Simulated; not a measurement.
# NaBeH3, a composed functional: a self-consistent calculation at fixed positions

Program: an electronic-structure code (development build), plane waves with its own PAW datasets. The cell is strained, with displaced atoms. It was generated, and needn't be a real material.

## Input

Lengths are in Å, energies in eV and positions fractional. Keys for the starting density, mixing and convergence are left out.

```yaml
crystal:
  lattice:
    - [3.266911, -0.005877, 0.031779]
    - [-0.005877, 3.338471, -0.014866]
    - [0.031779, -0.014866, 3.32556]
  atoms:
    - { symbol: Na, position: [0.46804, 0.492369, 0.47257] }
    - { symbol: Be, position: [0.995828, 0.964913, 0.931972] }
    - { symbol: H, position: [0.932065, 0.981124, 0.522434] }
    - { symbol: H, position: [0.406762, 0.052839, 0.03575] }
    - { symbol: H, position: [0.013856, 0.498174, 0.980512] }
kpoints:
  mp_grid: { grid: [6, 5, 5], shift: [0.0, 0.0, 0.0] }
magnetization:
  spin_polarized: false
scf:
  occupations: { method: tetrahedron }
  lower_state_search: "off"
hamiltonian:
  pseudopotentials: { kind: paw }
  xc: { exchange: r2scan, correlation: pbesol }
basis:
  ecutwfc: 500
```

## Result

- Free energy: -1633.2846 eV per cell, -326.6569 eV per atom (its zero depends on the PAW datasets)
- Valence electrons: 14
- k-points at the start of the run: 76
- Spin: not polarised

Electrons near each atom are the smooth valence density's integral over a sphere (radii in Å: Na 1.40, Be 1.31, H 0.66). The spheres may overlap, only waves up to 11 Å⁻¹ are summed, and the values aren't ionic charges.

| Atom | Electrons |
|---|---|
| Na 1 | 8.44 |
| Be 2 | 2.33 |
| H 3 | 0.76 |
| H 4 | 0.75 |
| H 5 | 0.73 |

Long-wave Fourier components of the smooth valence density, as its integral over the cell times exp(-iG·r), in electrons:

| h k l | d, Å | Re | Im |
|---|---|---|---|
| 0 1 0 | 3.338 | -5.50 | -0.32 |
| 0 0 1 | 3.325 | -5.43 | -0.81 |
| 1 0 0 | 3.266 | -5.22 | -1.59 |
| 0 1 -1 | 2.366 | 5.45 | -0.98 |
| 1 0 1 | 2.353 | 5.06 | 1.87 |
| 0 1 1 | 2.345 | 5.17 | 1.13 |
| 1 -1 0 | 2.339 | 5.61 | 0.49 |
| 1 1 0 | 2.331 | 5.18 | 1.67 |
| 1 0 -1 | 2.308 | 5.68 | -0.96 |
| 1 -1 1 | 1.931 | -6.29 | -2.10 |
| 1 1 1 | 1.915 | -6.18 | -2.34 |
| 1 1 -1 | 1.902 | -6.35 | -0.92 |
| 1 -1 -1 | 1.895 | -6.23 | -0.59 |
| 0 2 0 | 1.669 | 5.54 | 0.27 |

This state isn't known to be the ground state.
